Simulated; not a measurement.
# Cl2O2Sm2, a composed functional: a self-consistent calculation at fixed positions

Program: an electronic-structure code (development build), plane waves with its own PAW datasets. The cell is a known structure type with other elements put in, at an estimated volume. It was generated, and needn't be a real material.

## Input

Lengths are in Å, energies in eV and positions fractional. Keys for the starting density, mixing and convergence are left out.

```yaml
crystal:
  lattice:
    - [3.821176, 0.0, 0.0]
    - [0.0, 3.821176, 0.0]
    - [0.0, 0.0, 7.655913]
  atoms:
    - { symbol: Cl, position: [0.5, 0.0, 0.655] }
    - { symbol: Cl, position: [0.0, 0.5, 0.345] }
    - { symbol: O, position: [0.0, 0.0, 0.0] }
    - { symbol: O, position: [0.5, 0.5, 0.0] }
    - { symbol: Sm, position: [0.5, 0.0, 0.1464] }
    - { symbol: Sm, position: [0.0, 0.5, 0.8536] }
kpoints:
  mp_grid: { grid: [3, 3, 1], shift: [0, 0, 0] }
magnetization:
  spin_polarized: false
scf:
  occupations: { method: fermi_dirac }
hamiltonian:
  pseudopotentials: { kind: paw }
  xc:
    exchange: pbe
    correlation: pbe
    exx: { coeff: 0.182, omega: 0.188 }
basis:
  ecutwfc: 420
```

## Result

The hybrid ran on the mesh above. Its free energy and density were then corrected to a 5×5×3 mesh, by adding the change that a PBE run showed between the two meshes.

- Free energy: -19787.0632 eV per cell, -3297.8439 eV per atom (its zero depends on the PAW datasets)
- Valence electrons: 58
- Spin: not polarised

Electrons near each atom are the smooth valence density's integral over a sphere (radii in Å: Cl 1.28, O 0.95, Sm 1.40). The spheres may overlap, only waves up to 11 Å⁻¹ are summed, and the values aren't ionic charges.

| Atom | Electrons |
|---|---|
| Cl 1 | 6.24 |
| Cl 2 | 6.24 |
| O 3 | 5.82 |
| O 4 | 5.83 |
| Sm 5 | 13.82 |
| Sm 6 | 13.82 |

Long-wave Fourier components of the smooth valence density, as its integral over the cell times exp(-iG·r), in electrons:

| h k l | d, Å | Re | Im |
|---|---|---|---|
| 0 0 1 | 7.656 | 21.6 | 0.00 |
| 0 0 2 | 3.828 | 1.37 | 0.00 |
| 0 1 0 | 3.821 | -0.03 | 0.00 |
| 1 0 0 | 3.821 | -0.03 | 0.00 |
| 0 1 1 | 3.419 | -0.03 | -8.40 |
| 0 1 -1 | 3.419 | -0.02 | 8.40 |
| 1 0 1 | 3.419 | -0.02 | 8.40 |
| 1 0 -1 | 3.419 | -0.03 | -8.40 |
| 0 1 2 | 2.704 | -0.02 | -20.6 |
| 0 1 -2 | 2.704 | 0.00 | 20.6 |
| 1 0 2 | 2.704 | 0.00 | 20.6 |
| 1 0 -2 | 2.704 | -0.02 | -20.6 |
| 1 1 0 | 2.702 | -12.9 | 0.01 |
| 1 -1 0 | 2.702 | -12.9 | 0.00 |

A later search on this cell and these settings reached a lower state, so the state above isn't the ground state.
